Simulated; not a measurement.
# GdS2Rb, r2SCANh: a self-consistent calculation at fixed positions

Program: an electronic-structure code (development build), plane waves with its own PAW datasets. The cell is a known structure type with other elements put in, at an estimated volume. It was generated, and needn't be a real material.

## Input

Lengths are in Å, energies in eV and positions fractional. Keys for the starting density, mixing and convergence are left out.

```yaml
crystal:
  lattice:
    - [2.042843, 3.538306, 0.0]
    - [-2.042843, 3.538306, 0.0]
    - [-2.042843, 1.179432, 7.737059]
  atoms:
    - { symbol: Gd, position: [0.5, 0.0, 0.5], spin: 7.0 }
    - { symbol: S, position: [0.2305, 0.539, 0.6915] }
    - { symbol: S, position: [0.7695, 0.461, 0.3085] }
    - { symbol: Rb, position: [0.0, 0.0, 0.0] }
kpoints:
  mp_grid: { grid: [3, 3, 1], shift: [0, 0, 0] }
magnetization:
  spin_polarized: true
scf:
  occupations: { method: fermi_dirac }
hamiltonian:
  pseudopotentials: { kind: paw }
  xc: r2scanh
basis:
  ecutwfc: 500
```

## Result

The hybrid ran on the mesh above. Its free energy and density were then corrected to a 5×5×3 mesh, by adding the change that an r2SCAN run showed between the two meshes.

- Free energy: -14443.3096 eV per cell, -3610.8274 eV per atom (its zero depends on the PAW datasets)
- Valence electrons: 39
- k-points at the start of the run: 4
- Spin: collinear
- Total spin moment of the cell: about 7.0 μB

Electrons near each atom are the smooth valence density's integral over a sphere (radii in Å: Gd 1.40, S 1.32, Rb 1.40). The spheres may overlap, only waves up to 11 Å⁻¹ are summed, and the values aren't ionic charges. The spin moments are the program's own, from other spheres that don't overlap.

| Atom | Electrons | Spin moment, μB |
|---|---|---|
| Gd 1 | 15.60 | 6.99 |
| S 2 | 5.42 | -0.03 |
| S 3 | 5.42 | -0.03 |
| Rb 4 | 7.48 | 0.00 |

Long-wave Fourier components of the smooth valence density, as its integral over the cell times exp(-iG·r), in electrons:

| h k l | d, Å | Re | Im |
|---|---|---|---|
| 0 0 1 | 7.737 | -12.3 | 0.00 |
| 0 0 2 | 3.869 | 12.1 | 0.00 |
| 1 1 0 | 3.498 | -5.79 | 0.00 |
| 0 1 1 | 3.498 | -5.78 | 0.00 |
| 1 0 0 | 3.498 | -5.79 | 0.00 |
| 1 1 1 | 3.385 | 9.83 | 0.00 |
| 0 1 0 | 3.385 | 9.84 | 0.00 |
| 1 0 -1 | 3.385 | 9.83 | 0.00 |
| 1 1 -1 | 3.021 | 19.5 | 0.00 |
| 0 1 2 | 3.021 | 19.5 | 0.00 |
| 1 0 1 | 3.021 | 19.5 | 0.00 |
| 0 1 -1 | 2.814 | -3.23 | 0.00 |
| 1 1 2 | 2.814 | -3.23 | 0.00 |
| 1 0 -2 | 2.814 | -3.23 | 0.00 |

This state isn't known to be the ground state.
